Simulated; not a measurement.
# P2Cs2Mn2, PBE: a self-consistent calculation at fixed positions

Program: an electronic-structure code (development build), plane waves with its own PAW datasets. The cell is a slab in vacuum. It was generated, and needn't be a real material.

## Input

Lengths are in Å, energies in eV and positions fractional. Keys for the starting density, mixing and convergence are left out.

```yaml
crystal:
  lattice:
    - [4.280263, 0.0, 0.0]
    - [0.004299, -4.061288, 0.0]
    - [0.0, 0.0, 24.53923076]
  atoms:
    - { symbol: P, position: [0.49571, 0.0057, 0.34638413] }
    - { symbol: P, position: [0.952044, 0.554058, 0.58120675] }
    - { symbol: Cs, position: [0.492839, 0.067483, 0.5204331] }
    - { symbol: Cs, position: [0.019424, 0.509877, 0.41505226] }
    - { symbol: Mn, position: [0.894839, 0.050755, 0.64649163] }
    - { symbol: Mn, position: [0.431892, 0.62627, 0.65361587] }
kpoints:
  mp_grid: { grid: [4, 5, 1], shift: [0.0, 0.0, 0.0] }
magnetization:
  spin_polarized: false
scf:
  occupations: { method: fermi_dirac }
  lower_state_search: "off"
hamiltonian:
  pseudopotentials: { kind: paw }
  xc: pbe
efield:
  axis: 3
  dipole_correction: true
basis:
  ecutwfc: 420
```

## Result

- Free energy: -20642.8548 eV per cell, -3440.4758 eV per atom (its zero depends on the PAW datasets)
- Energy extrapolated to zero smearing: -20642.6089 eV per cell
- Valence electrons: 58
- k-points at the start of the run: 11
- Spin: not polarised

Electrons near each atom are the smooth valence density's integral over a sphere (radii in Å: P 1.39, Cs 1.40, Mn 1.40). The spheres may overlap, only waves up to 11 Å⁻¹ are summed, and the values aren't ionic charges.

| Atom | Electrons |
|---|---|
| P 1 | 3.92 |
| P 2 | 4.32 |
| Cs 3 | 6.73 |
| Cs 4 | 6.71 |
| Mn 5 | 14.02 |
| Mn 6 | 13.91 |

Long-wave Fourier components of the smooth valence density, as the integral over the cell of the density times exp(-iG·r), in electrons:

| h k l | d, Å | Re | Im |
|---|---|---|---|
| 0 0 1 | 24.539 | -40.9 | 19.1 |
| 0 0 2 | 12.270 | 3.71 | -22.2 |
| 0 0 3 | 8.180 | 24.2 | 7.45 |
| 0 0 4 | 6.135 | -24.5 | 11.9 |
| 0 0 5 | 4.908 | 3.25 | -19.3 |
| 1 0 0 | 4.280 | -1.64 | 2.46 |
| 1 0 1 | 4.217 | -2.22 | -2.39 |
| 1 0 -1 | 4.217 | 2.98 | -0.95 |
| 0 0 6 | 4.090 | 17.4 | 8.88 |
| 0 1 0 | 4.061 | 2.83 | 4.03 |
| 1 0 2 | 4.041 | 5.13 | 1.12 |
| 1 0 -2 | 4.041 | -2.29 | -1.57 |
| 0 1 1 | 4.007 | -5.86 | -0.24 |
| 0 1 -1 | 4.007 | 2.56 | -3.20 |

This state isn't known to be the ground state. Spin polarisation was switched off, and a magnetic state may lie much lower.
